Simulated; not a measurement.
# F6CdPbSe, r2SCAN: a self-consistent calculation at fixed positions

Program: an electronic-structure code (development build), plane waves with its own PAW datasets. The cell is a crystal's, with a point defect. It was generated, and needn't be a real material.

## Input

Lengths are in Å, energies in eV and positions fractional. Keys for the starting density, mixing and convergence are left out.

```yaml
crystal:
  lattice:
    - [5.661663, 0.003843, 0.002599]
    - [-2.827503, 4.893676, -0.000616]
    - [-2.827247, 1.630696, 5.384605]
  atoms:
    - { symbol: F, position: [0.254529, 0.086724, 0.787811] }
    - { symbol: F, position: [0.91287, 0.358956, 0.791122] }
    - { symbol: F, position: [0.605304, 0.746877, 0.786798] }
    - { symbol: F, position: [0.731752, 0.905756, 0.209091] }
    - { symbol: F, position: [0.107623, 0.629952, 0.20395] }
    - { symbol: F, position: [0.356706, 0.245491, 0.204122] }
    - { symbol: Cd, position: [0.513504, 0.506235, 0.490074] }
    - { symbol: Pb, position: [0.015174, 0.005536, 0.000898] }
    - { symbol: Se, position: [0.207237, 0.75511, 0.665663] }
kpoints:
  mp_grid: { grid: [4, 4, 4], shift: [0.0, 0.5, 0.5] }
magnetization:
  spin_polarized: false
scf:
  occupations: { method: fermi_dirac, width: 0.0415 }
  lower_state_search: "off"
hamiltonian:
  pseudopotentials: { kind: paw }
  xc: r2scan
basis:
  ecutwfc: 500
```

## Result

- Free energy: -30520.8171 eV per cell, -3391.2019 eV per atom (its zero depends on the PAW datasets)
- Energy extrapolated to zero smearing: -30520.8055 eV per cell
- Valence electrons: 92
- k-points at the start of the run: 32
- Spin: not polarised

Electrons near each atom are the smooth valence density's integral over a sphere (radii in Å: F 0.96, Cd 1.40, Pb 1.40, Se 1.40). The spheres may overlap, only waves up to 11 Å⁻¹ are summed, and the values aren't ionic charges.

| Atom | Electrons |
|---|---|
| F 1 | 6.72 |
| F 2 | 6.75 |
| F 3 | 6.69 |
| F 4 | 6.68 |
| F 5 | 6.70 |
| F 6 | 6.75 |
| Cd 7 | 18.34 |
| Pb 8 | 12.25 |
| Se 9 | 14.77 |

Long-wave Fourier components of the smooth valence density, as its integral over the cell times exp(-iG·r), in electrons:

| h k l | d, Å | Re | Im |
|---|---|---|---|
| 0 0 1 | 5.386 | -2.94 | 10.6 |
| 1 0 0 | 4.694 | -2.17 | -14.2 |
| 1 -1 -1 | 4.687 | -1.99 | 14.7 |
| 0 1 0 | 4.685 | -3.40 | 13.6 |
| 1 0 -1 | 4.190 | 16.3 | -0.49 |
| 1 -1 0 | 4.190 | 15.7 | -2.93 |
| 0 1 1 | 4.187 | 18.1 | -6.06 |
| 1 0 1 | 3.119 | 26.4 | 6.09 |
| 1 -1 -2 | 3.115 | 27.4 | -11.6 |
| 0 1 -1 | 3.115 | 27.8 | -7.73 |
| 2 -1 -1 | 2.831 | 14.4 | -2.93 |
| 1 1 0 | 2.829 | 15.2 | -1.34 |
| 1 -2 -1 | 2.826 | 14.7 | -2.01 |
| 1 -1 1 | 2.698 | 1.19 | -7.15 |

This state isn't known to be the ground state.
